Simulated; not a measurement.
# KCl3Co, a composed functional: a self-consistent calculation at fixed positions

Program: an electronic-structure code (development build), plane waves with its own PAW datasets. The cell is a known structure type with other elements put in, then strained and with its atoms displaced. It was generated, and needn't be a real material.

## Input

Lengths are in Å, energies in eV and positions fractional. Keys for the starting density, mixing and convergence are left out.

```yaml
crystal:
  lattice:
    - [4.657066, -0.114713, 0.078832]
    - [-0.114713, 4.625485, 0.035637]
    - [0.078832, 0.035637, 4.735233]
  atoms:
    - { symbol: K, position: [0.002572, 0.034819, 0.985482] }
    - { symbol: Cl, position: [0.012848, 0.482301, 0.539643] }
    - { symbol: Cl, position: [0.475987, 0.992255, 0.45601] }
    - { symbol: Cl, position: [0.514262, 0.494355, 0.055967] }
    - { symbol: Co, position: [0.532473, 0.5103, 0.511565] }
kpoints:
  mp_grid: { grid: [4, 4, 4], shift: [0.5, 0.5, 0.5] }
magnetization:
  spin_polarized: false
scf:
  occupations: { method: fermi_dirac }
  lower_state_search: "off"
hamiltonian:
  pseudopotentials: { kind: paw }
  xc:
    exchange: { pbe: { weight: 1.0, kappa: 1.212, mu: 0.1343 } }
    correlation: { pbe: { weight: 1.0, beta: 0.0363 } }
basis:
  ecutwfc: 420
```

## Result

- Free energy: -9827.0596 eV per cell, -1965.4119 eV per atom (its zero depends on the PAW datasets)
- Energy extrapolated to zero smearing: -9826.9722 eV per cell
- Valence electrons: 47
- k-points at the start of the run: 32
- Spin: not polarised

Electrons near each atom are the smooth valence density's integral over a sphere (radii in Å: K 1.40, Cl 1.28, Co 1.39). The spheres may overlap, only waves up to 11 Å⁻¹ are summed, and the values aren't ionic charges.

| Atom | Electrons |
|---|---|
| K 1 | 7.84 |
| Cl 2 | 6.29 |
| Cl 3 | 6.27 |
| Cl 4 | 6.31 |
| Co 5 | 16.74 |

Long-wave Fourier components of the smooth valence density, as its integral over the cell times exp(-iG·r), in electrons:

| h k l | d, Å | Re | Im |
|---|---|---|---|
| 0 0 1 | 4.733 | -13.2 | -0.30 |
| 1 0 0 | 4.651 | -12.8 | 2.13 |
| 0 1 0 | 4.621 | -13.3 | -1.03 |
| 1 0 1 | 3.375 | 14.4 | 1.57 |
| 1 -1 0 | 3.363 | 14.5 | -0.86 |
| 0 1 1 | 3.334 | 14.8 | -3.08 |
| 0 1 -1 | 3.279 | 14.4 | -0.80 |
| 1 0 -1 | 3.262 | 14.5 | -4.49 |
| 1 1 0 | 3.199 | 13.8 | -5.79 |
| 1 -1 1 | 2.758 | 1.08 | 2.24 |
| 1 -1 -1 | 2.725 | 1.57 | 1.67 |
| 1 1 1 | 2.695 | 1.54 | 2.86 |
| 1 1 -1 | 2.609 | 0.83 | 2.30 |
| 0 0 2 | 2.366 | 20.2 | -2.26 |

This state isn't known to be the ground state.
